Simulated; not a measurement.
# Th6Ga4, PBE: a self-consistent calculation at fixed positions

Program: an electronic-structure code (development build), plane waves with its own PAW datasets. The cell is strained, with displaced atoms. It was generated, and needn't be a real material.

## Input

Lengths are in Å, energies in eV and positions fractional. Keys for the starting density, mixing and convergence are left out.

```yaml
crystal:
  lattice:
    - [7.727427, -0.085913, 0.068723]
    - [-0.085913, 8.047262, -0.097581]
    - [0.036286, -0.051523, 4.242527]
  atoms:
    - { symbol: Th, position: [0.006434, 0.002868, 0.007508] }
    - { symbol: Th, position: [0.49579, 0.505756, 0.009718] }
    - { symbol: Ga, position: [0.380693, 0.882172, 0.998041] }
    - { symbol: Ga, position: [0.118256, 0.38152, 0.999407] }
    - { symbol: Ga, position: [0.611481, 0.117145, 0.009594] }
    - { symbol: Ga, position: [0.878498, 0.609175, 0.985433] }
    - { symbol: Th, position: [0.177147, 0.672907, 0.495308] }
    - { symbol: Th, position: [0.324184, 0.173056, 0.504742] }
    - { symbol: Th, position: [0.823335, 0.323253, 0.489103] }
    - { symbol: Th, position: [0.673719, 0.824119, 0.497863] }
kpoints:
  mp_grid: { grid: [3, 3, 4], shift: [0.0, 0.5, 0.0] }
magnetization:
  spin_polarized: false
scf:
  occupations: { method: fermi_dirac }
  lower_state_search: "off"
hamiltonian:
  pseudopotentials: { kind: paw }
  xc: pbe
basis:
  ecutwfc: 420
```

## Result

- Free energy: -94538.1366 eV per cell, -9453.8137 eV per atom (its zero depends on the PAW datasets)
- Energy extrapolated to zero smearing: -94537.9240 eV per cell
- Valence electrons: 124
- k-points at the start of the run: 19
- Spin: not polarised

Electrons near each atom are the smooth valence density's integral over a sphere (radii in Å: Th 1.40, Ga 1.40). The spheres may overlap, only waves up to 11 Å⁻¹ are summed, and the values aren't ionic charges.

| Atom | Electrons |
|---|---|
| Th 1 | 8.61 |
| Th 2 | 8.61 |
| Ga 3 | 12.29 |
| Ga 4 | 12.27 |
| Ga 5 | 12.25 |
| Ga 6 | 12.23 |
| Th 7 | 8.58 |
| Th 8 | 8.58 |
| Th 9 | 8.58 |
| Th 10 | 8.57 |

Long-wave Fourier components of the smooth valence density, as its integral over the cell times exp(-iG·r), in electrons:

| h k l | d, Å | Re | Im |
|---|---|---|---|
| 0 1 0 | 8.044 | -0.32 | -0.35 |
| 1 0 0 | 7.725 | -0.71 | -1.02 |
| 1 -1 0 | 5.633 | -15.6 | 0.08 |
| 1 1 0 | 5.513 | -15.5 | -1.72 |
| 0 0 1 | 4.241 | 29.7 | -0.74 |
| 0 2 0 | 4.022 | 2.77 | -0.81 |
| 2 0 0 | 3.863 | 1.47 | -0.09 |
| 0 1 -1 | 3.789 | 0.72 | 0.42 |
| 1 0 1 | 3.745 | 0.00 | 0.30 |
| 0 1 1 | 3.715 | -1.35 | -1.07 |
| 1 0 -1 | 3.691 | -0.52 | -1.46 |
| 1 -2 0 | 3.599 | -10.9 | -0.53 |
| 1 2 0 | 3.537 | 12.5 | 0.91 |
| 2 -1 0 | 3.511 | 12.7 | -0.16 |

This state isn't known to be the ground state.
